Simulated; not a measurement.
# Br3Cu3Li2SnZn, a composed functional +U: a self-consistent calculation at fixed positions

Program: an electronic-structure code (development build), plane waves with its own PAW datasets. The cell is a stack of two films. It was generated, and needn't be a real material.

## Input

Lengths are in Å, energies in eV and positions fractional. Keys for the starting density, mixing and convergence are left out.

```yaml
crystal:
  lattice:
    - [4.41659, -0.054544, 0.022878]
    - [2.255531, -3.763883, 0.055319]
    - [0.06889, -0.15257, 13.299231]
  atoms:
    - { symbol: Br, position: [0.120636, 0.993691, 0.06907], spin: 0.0 }
    - { symbol: Br, position: [0.815838, 0.657515, 0.281624], spin: 0.0 }
    - { symbol: Br, position: [0.484035, 0.299337, 0.499549], spin: 0.0 }
    - { symbol: Cu, position: [0.786868, 0.690704, 0.114685], spin: 1.0 }
    - { symbol: Cu, position: [0.43018, 0.345349, 0.348002], spin: 1.0 }
    - { symbol: Cu, position: [0.152748, 0.942334, 0.56101], spin: 1.0 }
    - { symbol: Li, position: [0.616078, 0.569039, 0.691662], spin: 0.0 }
    - { symbol: Li, position: [0.933529, 0.928393, 0.859096], spin: 0.0 }
    - { symbol: Sn, position: [0.351743, 0.18735, 0.775148], spin: 0.0 }
    - { symbol: Zn, position: [0.616966, 0.566113, 0.93614], spin: 0.0 }
kpoints:
  mp_grid: { grid: [5, 5, 2], shift: [0.5, 0.5, 0.0] }
magnetization:
  spin_polarized: true
scf:
  occupations: { method: fermi_dirac }
hamiltonian:
  pseudopotentials: { kind: paw }
  xc: { exchange: r2scan, correlation: pbe }
  hubbard:
    projectors: all-electron-ortho-atomic
    sites: [{ species: Cu, l: d, u_eff: 3.4 }]
basis:
  ecutwfc: 500
```

## Result

- Free energy: -38041.5598 eV per cell, -3804.1560 eV per atom (its zero depends on the PAW datasets)
- Energy extrapolated to zero smearing: -38041.5125 eV per cell
- Valence electrons: 110
- k-points at the start of the run: 26
- Spin: collinear, with every site's spin moment under 0.01 μB

Electrons near each atom are the smooth valence density's integral over a sphere (radii in Å: Br 1.40, Cu 1.40, Li 1.40, Sn 1.40, Zn 1.40). The spheres may overlap, only waves up to 11 Å⁻¹ are summed, and the values aren't ionic charges.

| Atom | Electrons |
|---|---|
| Br 1 | 6.17 |
| Br 2 | 6.26 |
| Br 3 | 6.49 |
| Cu 4 | 18.55 |
| Cu 5 | 18.71 |
| Cu 6 | 18.17 |
| Li 7 | 2.74 |
| Li 8 | 2.82 |
| Sn 9 | 12.24 |
| Zn 10 | 11.01 |

Long-wave Fourier components of the smooth valence density, as its integral over the cell times exp(-iG·r), in electrons:

| h k l | d, Å | Re | Im |
|---|---|---|---|
| 0 0 1 | 13.296 | -2.30 | -7.06 |
| 0 0 2 | 6.648 | 6.78 | -2.81 |
| 0 0 3 | 4.432 | -2.19 | -4.05 |
| 1 1 0 | 3.843 | -3.72 | -1.41 |
| 1 0 0 | 3.760 | -13.4 | -3.06 |
| 0 1 0 | 3.735 | -4.11 | 3.66 |
| 1 1 1 | 3.712 | -5.78 | -4.50 |
| 1 1 -1 | 3.672 | -34.6 | -24.0 |
| 1 0 -1 | 3.621 | -11.9 | 27.5 |
| 0 1 1 | 3.618 | -7.35 | 35.7 |
| 1 0 1 | 3.615 | 18.0 | 30.9 |
| 0 1 -1 | 3.575 | -18.9 | 1.72 |
| 1 1 2 | 3.357 | 0.37 | -9.86 |
| 0 0 4 | 3.324 | -15.7 | -29.5 |

This state isn't known to be the ground state.
